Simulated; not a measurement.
# Sn2P2O6H2, r2SCAN: a self-consistent calculation at fixed positions

Program: an electronic-structure code (development build), plane waves with its own PAW datasets. The cell is a known structure type with other elements put in, at an estimated volume, with no exact symmetry. It was generated, and needn't be a real material.

## Input

Lengths are in Å, energies in eV and positions fractional. Keys for the starting density, mixing and convergence are left out.

```yaml
crystal:
  lattice:
    - [4.50612456, 0.04223684, 3.96280083]
    - [3.42282699, -6.39497822, -0.07489532]
    - [2.40781029, -0.00310679, -4.06212775]
  atoms:
    - { symbol: Sn, position: [0.76108, 0.271397, 0.827578] }
    - { symbol: Sn, position: [0.02781, 0.734313, 0.597248] }
    - { symbol: P, position: [0.35959, 0.282365, 0.256524] }
    - { symbol: P, position: [0.639645, 0.719104, 0.034212] }
    - { symbol: O, position: [0.596605, 0.162249, 0.180261] }
    - { symbol: O, position: [0.758436, 0.840314, 0.842568] }
    - { symbol: O, position: [0.151899, 0.432421, 0.967009] }
    - { symbol: O, position: [0.585086, 0.559891, 0.906718] }
    - { symbol: O, position: [0.407132, 0.389222, 0.485715] }
    - { symbol: O, position: [0.784581, 0.618287, 0.372625] }
    - { symbol: H, position: [0.272284, 0.144851, 0.375383] }
    - { symbol: H, position: [0.412692, 0.856262, 0.022124] }
kpoints:
  mp_grid: { grid: [4, 3, 4], shift: [0.0, 0.0, 0.5] }
magnetization:
  spin_polarized: false
scf:
  occupations: { method: fermi_dirac }
hamiltonian:
  pseudopotentials: { kind: paw }
  xc: r2scan
basis:
  ecutwfc: 500
```

## Result

- Free energy: -17042.7793 eV per cell, -1420.2316 eV per atom (its zero depends on the PAW datasets)
- Energy extrapolated to zero smearing: -17042.7793 eV per cell
- Valence electrons: 76
- k-points at the start of the run: 24
- Spin: not polarised

Electrons near each atom are the smooth valence density's integral over a sphere (radii in Å: Sn 1.40, P 1.39, O 0.95, H 0.66). The spheres may overlap, only waves up to 11 Å⁻¹ are summed, and the values aren't ionic charges.

| Atom | Electrons |
|---|---|
| Sn 1 | 12.09 |
| Sn 2 | 12.06 |
| P 3 | 8.86 |
| P 4 | 8.84 |
| O 5 | 5.90 |
| O 6 | 5.91 |
| O 7 | 5.94 |
| O 8 | 5.94 |
| O 9 | 5.94 |
| O 10 | 5.94 |
| H 11 | 0.85 |
| H 12 | 0.82 |

Long-wave Fourier components of the smooth valence density, as its integral over the cell times exp(-iG·r), in electrons:

| h k l | d, Å | Re | Im |
|---|---|---|---|
| 0 1 0 | 6.414 | -16.1 | -0.07 |
| 1 0 0 | 5.386 | -2.52 | 17.3 |
| 1 1 0 | 5.330 | -1.70 | 16.9 |
| 0 0 1 | 4.365 | 4.99 | 10.3 |
| 0 1 1 | 4.362 | -5.00 | -10.7 |
| 1 0 -1 | 4.027 | 0.06 | -0.52 |
| 1 -1 0 | 3.484 | 3.01 | -9.56 |
| 1 2 0 | 3.439 | 1.49 | -9.11 |
| 1 -1 -1 | 3.423 | -1.37 | 20.3 |
| 1 1 -1 | 3.398 | 0.80 | -20.1 |
| 1 1 1 | 3.357 | -0.15 | 0.03 |
| 0 2 0 | 3.207 | -16.6 | 0.94 |
| 0 1 -1 | 3.147 | 4.97 | -5.41 |
| 0 2 1 | 3.143 | -5.75 | -4.66 |

This state isn't known to be the ground state.
